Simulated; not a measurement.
# C2O4Si2Cu2Lu2, a composed functional: a self-consistent calculation at fixed positions

Program: an electronic-structure code (development build), plane waves with its own PAW datasets. The cell is a stack of two films. It was generated, and needn't be a real material.

## Input

Lengths are in Å, energies in eV and positions fractional. Keys for the starting density, mixing and convergence are left out.

```yaml
crystal:
  lattice:
    - [3.887478, 0.00969, 0.008868]
    - [1.934872, -3.543063, -0.007177]
    - [0.024825, 0.035527, 10.722802]
  atoms:
    - { symbol: C, position: [0.897058, 0.851229, 0.126862] }
    - { symbol: C, position: [0.64757, 0.439968, 0.18997] }
    - { symbol: O, position: [0.226646, 0.751867, 0.221324] }
    - { symbol: O, position: [0.557066, 0.132268, 0.174703] }
    - { symbol: O, position: [0.824601, 0.524336, 0.112131] }
    - { symbol: O, position: [0.125027, 0.892197, 0.044397] }
    - { symbol: Si, position: [0.719896, 0.257027, 0.352037] }
    - { symbol: Si, position: [0.104555, 0.582463, 0.722514] }
    - { symbol: Cu, position: [0.713562, 0.274571, 0.721528] }
    - { symbol: Cu, position: [0.048597, 0.608395, 0.362935] }
    - { symbol: Lu, position: [0.400394, 0.920755, 0.539488] }
    - { symbol: Lu, position: [0.400159, 0.929845, 0.894613] }
kpoints:
  mp_grid: { grid: [5, 5, 2], shift: [0.0, 0.0, 0.0] }
magnetization:
  spin_polarized: false
scf:
  occupations: { method: fermi_dirac }
  lower_state_search: "off"
hamiltonian:
  pseudopotentials: { kind: paw }
  xc:
    exchange: { pbe: { weight: 1.0, kappa: 1.136, mu: 0.233 } }
    correlation: lyp
basis:
  ecutwfc: 420
```

## Result

- Free energy: -46823.0247 eV per cell, -3901.9187 eV per atom (its zero depends on the PAW datasets)
- Energy extrapolated to zero smearing: -46822.9672 eV per cell
- Valence electrons: 128
- k-points at the start of the run: 26
- Spin: not polarised

Electrons near each atom are the smooth valence density's integral over a sphere (radii in Å: C 1.06, O 0.95, Si 1.40, Cu 1.40, Lu 1.40). The spheres may overlap, only waves up to 11 Å⁻¹ are summed, and the values aren't ionic charges.

| Atom | Electrons |
|---|---|
| C 1 | 5.38 |
| C 2 | 5.41 |
| O 3 | 5.92 |
| O 4 | 6.05 |
| O 5 | 6.20 |
| O 6 | 6.08 |
| Si 7 | 4.04 |
| Si 8 | 3.81 |
| Cu 9 | 19.04 |
| Cu 10 | 19.31 |
| Lu 11 | 22.84 |
| Lu 12 | 23.05 |

Long-wave Fourier components of the smooth valence density, as its integral over the cell times exp(-iG·r), in electrons:

| h k l | d, Å | Re | Im |
|---|---|---|---|
| 0 0 1 | 10.723 | -4.84 | 3.09 |
| 0 0 2 | 5.361 | -3.06 | 3.76 |
| 0 0 3 | 3.574 | -8.28 | 2.56 |
| 0 1 0 | 3.548 | 18.7 | 16.5 |
| 1 0 0 | 3.416 | -15.4 | -9.64 |
| 1 1 0 | 3.402 | -2.04 | -15.5 |
| 0 1 -1 | 3.375 | -9.01 | -21.3 |
| 0 1 1 | 3.362 | 24.1 | 18.2 |
| 1 0 1 | 3.262 | -7.98 | -21.7 |
| 1 0 -1 | 3.248 | 3.16 | 27.5 |
| 1 1 1 | 3.244 | 29.0 | 2.32 |
| 1 1 -1 | 3.242 | -17.1 | -13.8 |
| 0 1 -2 | 2.968 | 37.4 | 23.8 |
| 0 1 2 | 2.950 | 9.60 | 19.5 |

This state isn't known to be the ground state.
